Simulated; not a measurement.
# CH4, PBE: a self-consistent calculation at fixed positions

Program: an electronic-structure code (development build), plane waves with its own PAW datasets. The system is an isolated atom, molecule or cluster in a periodic box.

## Input

Lengths are in Å, energies in eV and positions fractional. Keys for the starting density, mixing and convergence are left out.

```yaml
crystal:
  lattice:
    - [11.167871, 0.0, 0.0]
    - [0.0, 11.257794, 0.0]
    - [0.0, 0.0, 11.154398]
  atoms:
    - { symbol: C, position: [0.534308635, 0.506477756, 0.496849021] }
    - { symbol: H, position: [0.433710388, 0.465564574, 0.52459735] }
    - { symbol: H, position: [0.519359367, 0.569753941, 0.434234233] }
    - { symbol: H, position: [0.566289612, 0.430246059, 0.459500177] }
    - { symbol: H, position: [0.559769656, 0.534203698, 0.565765767] }
kpoints:
  mp_grid: { grid: [1, 1, 1], shift: [0.0, 0.0, 0.0] }
magnetization:
  spin_polarized: false
scf:
  occupations: { method: fermi_dirac }
  lower_state_search: "off"
hamiltonian:
  pseudopotentials: { kind: paw }
  xc: pbe
basis:
  ecutwfc: 420
```

## Result

- Free energy: -313.8483 eV per cell, -62.7697 eV per atom (its zero depends on the PAW datasets)
- Energy extrapolated to zero smearing: -313.8483 eV per cell
- Valence electrons: 8
- k-points at the start of the run: 1
- Spin: not polarised

Electrons near each atom are the smooth valence density's integral over a sphere (radii in Å: C 1.06, H 0.66). The spheres may overlap, only waves up to 11 Å⁻¹ are summed, and the values aren't ionic charges.

| Atom | Electrons |
|---|---|
| C 1 | 4.86 |
| H 2 | 0.71 |
| H 3 | 0.98 |
| H 4 | 0.96 |
| H 5 | 1.20 |

Long-wave Fourier components of the smooth valence density, as its integral over the cell times exp(-iG·r), in electrons:

| h k l | d, Å | Re | Im |
|---|---|---|---|
| 0 1 0 | 11.258 | -7.51 | 0.16 |
| 1 0 0 | 11.168 | -7.39 | 1.29 |
| 0 0 1 | 11.154 | -7.53 | -0.17 |
| 1 1 0 | 7.928 | 6.88 | -1.38 |
| 1 -1 0 | 7.928 | 7.02 | -1.03 |
| 0 1 1 | 7.924 | 7.10 | 0.00 |
| 0 1 -1 | 7.924 | 7.06 | -0.24 |
| 1 0 1 | 7.892 | 7.04 | -1.03 |
| 1 0 -1 | 7.892 | 6.89 | -1.38 |
| 1 1 1 | 6.462 | -6.58 | 1.09 |
| 1 1 -1 | 6.462 | -6.40 | 1.45 |
| 1 -1 1 | 6.462 | -6.65 | 0.91 |
| 1 -1 -1 | 6.462 | -6.57 | 1.06 |
| 0 2 0 | 5.629 | 6.23 | -0.28 |

This state isn't known to be the ground state.
